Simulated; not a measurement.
# F6MoNa, PBE: a self-consistent calculation at fixed positions

Program: an electronic-structure code (development build), plane waves with its own PAW datasets. The cell matches entry 1535938 of the Crystallography Open Database, at 0.980 times its volume per atom.

## Input

Lengths are in Å, energies in eV and positions fractional. Keys for the starting density, mixing and convergence are left out.

```yaml
crystal:
  lattice:
    - [0.0, 4.068753, 4.068753]
    - [4.068753, 0.0, 4.068753]
    - [4.068753, 4.068753, 0.0]
  atoms:
    - { symbol: F, position: [0.788, 0.212, 0.212] }
    - { symbol: F, position: [0.212, 0.788, 0.212] }
    - { symbol: F, position: [0.212, 0.788, 0.788] }
    - { symbol: F, position: [0.788, 0.212, 0.788] }
    - { symbol: F, position: [0.212, 0.212, 0.788] }
    - { symbol: F, position: [0.788, 0.788, 0.212] }
    - { symbol: Mo, position: [0.0, 0.0, 0.0] }
    - { symbol: Na, position: [0.5, 0.5, 0.5] }
kpoints:
  mp_grid: { grid: [4, 4, 4], shift: [0.0, 0.0, 0.0] }
magnetization:
  spin_polarized: false
scf:
  occupations: { method: fermi_dirac }
  lower_state_search: "off"
hamiltonian:
  pseudopotentials: { kind: paw }
  xc: pbe
basis:
  ecutwfc: 420
```

## Result

- Free energy: -11293.5817 eV per cell, -1411.6977 eV per atom (its zero depends on the PAW datasets)
- Energy extrapolated to zero smearing: -11293.4562 eV per cell
- Valence electrons: 65
- k-points at the start of the run: 8
- Spin: not polarised

Electrons near each atom are the smooth valence density's integral over a sphere (radii in Å: F 0.96, Mo 1.40, Na 1.40). The spheres may overlap, only waves up to 11 Å⁻¹ are summed, and the values aren't ionic charges.

| Atom | Electrons |
|---|---|
| F 1 | 6.88 |
| F 2 | 6.88 |
| F 3 | 6.88 |
| F 4 | 6.88 |
| F 5 | 6.88 |
| F 6 | 6.88 |
| Mo 7 | 16.50 |
| Na 8 | 8.29 |

Long-wave Fourier components of the smooth valence density, as its integral over the cell times exp(-iG·r), in electrons:

| h k l | d, Å | Re | Im |
|---|---|---|---|
| 0 0 1 | 4.698 | 11.7 | 0.00 |
| 0 1 0 | 4.698 | 11.7 | 0.00 |
| 1 0 0 | 4.698 | 11.7 | 0.00 |
| 1 1 1 | 4.698 | 11.7 | 0.00 |
| 0 1 1 | 4.069 | 30.6 | 0.00 |
| 1 0 1 | 4.069 | 30.6 | 0.00 |
| 1 1 0 | 4.069 | 30.6 | 0.00 |
| 0 1 -1 | 2.877 | 5.45 | 0.00 |
| 1 0 -1 | 2.877 | 5.45 | 0.00 |
| 1 1 2 | 2.877 | 5.45 | 0.00 |
| 1 2 1 | 2.877 | 5.45 | 0.00 |
| 1 -1 0 | 2.877 | 5.45 | 0.00 |
| 2 1 1 | 2.877 | 5.45 | 0.00 |
| 0 1 2 | 2.454 | -1.80 | 0.00 |

This state isn't known to be the ground state.
